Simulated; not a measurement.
# Ni2N2Li2Tl2Bi2S4, r2SCAN: a self-consistent calculation at fixed positions

Program: an electronic-structure code (development build), plane waves with its own PAW datasets. The cell is a stack of two films. It was generated, and needn't be a real material.

## Input

Lengths are in Å, energies in eV and positions fractional. Keys for the starting density, mixing and convergence are left out.

```yaml
crystal:
  lattice:
    - [3.95342, 0.021946, -0.11722]
    - [1.995712, 3.403373, -0.070942]
    - [-0.68725, -0.083486, 24.166646]
  atoms:
    - { symbol: Ni, position: [0.567108, 0.957237, 0.104765] }
    - { symbol: Ni, position: [0.576973, 0.950848, 0.245407] }
    - { symbol: "N", position: [0.562937, 0.952339, 0.036427] }
    - { symbol: "N", position: [0.570387, 0.974351, 0.176381] }
    - { symbol: Li, position: [0.88231, 0.315338, 0.033914] }
    - { symbol: Li, position: [0.883346, 0.282087, 0.175761] }
    - { symbol: Tl, position: [0.988026, 0.32928, 0.586953] }
    - { symbol: Tl, position: [0.66846, 0.039784, 0.93875] }
    - { symbol: Bi, position: [0.65172, 0.020225, 0.41578] }
    - { symbol: Bi, position: [0.326523, 0.710455, 0.76209] }
    - { symbol: S, position: [0.021878, 0.351133, 0.342795] }
    - { symbol: S, position: [0.677352, 0.021067, 0.690324] }
    - { symbol: S, position: [0.315768, 0.725759, 0.487181] }
    - { symbol: S, position: [0.953258, 0.398362, 0.833527] }
kpoints:
  mp_grid: { grid: [5, 5, 1], shift: [0.0, 0.5, 0.5] }
magnetization:
  spin_polarized: false
scf:
  occupations: { method: fermi_dirac, width: 0.0146 }
  lower_state_search: "off"
hamiltonian:
  pseudopotentials: { kind: paw }
  xc: r2scan
basis:
  ecutwfc: 500
```

## Result

- Free energy: -64233.1984 eV per cell, -4588.0856 eV per atom (its zero depends on the PAW datasets)
- Energy extrapolated to zero smearing: -64233.1975 eV per cell
- Valence electrons: 132
- k-points at the start of the run: 13
- Spin: not polarised

Electrons near each atom are the smooth valence density's integral over a sphere (radii in Å: Ni 1.38, N 1.02, Li 1.40, Tl 1.40, Bi 1.40, S 1.32). The spheres may overlap, only waves up to 11 Å⁻¹ are summed, and the values aren't ionic charges.

| Atom | Electrons |
|---|---|
| Ni 1 | 18.66 |
| Ni 2 | 17.72 |
| N 3 | 4.86 |
| N 4 | 5.00 |
| Li 5 | 2.71 |
| Li 6 | 2.67 |
| Tl 7 | 11.12 |
| Tl 8 | 11.16 |
| Bi 9 | 12.60 |
| Bi 10 | 12.60 |
| S 11 | 5.19 |
| S 12 | 5.22 |
| S 13 | 5.23 |
| S 14 | 5.22 |

Long-wave Fourier components of the smooth valence density, as its integral over the cell times exp(-iG·r), in electrons:

| h k l | d, Å | Re | Im |
|---|---|---|---|
| 0 0 1 | 24.135 | 6.87 | -13.7 |
| 0 0 2 | 12.068 | -7.00 | -8.20 |
| 0 0 3 | 8.045 | -7.51 | -10.8 |
| 0 0 4 | 6.034 | 3.03 | 2.52 |
| 0 0 5 | 4.827 | 6.75 | 0.54 |
| 0 0 6 | 4.022 | -38.4 | 9.02 |
| 0 0 7 | 3.448 | -4.09 | 14.5 |
| 1 1 0 | 3.429 | -36.7 | 6.16 |
| 1 1 -1 | 3.420 | -20.3 | -27.0 |
| 1 0 0 | 3.397 | -31.2 | 25.3 |
| 0 1 0 | 3.392 | 42.0 | 3.07 |
| 1 0 -1 | 3.385 | -35.8 | -12.3 |
| 1 1 1 | 3.369 | -5.83 | 38.7 |
| 0 1 -1 | 3.362 | 16.2 | 33.7 |

This state isn't known to be the ground state.
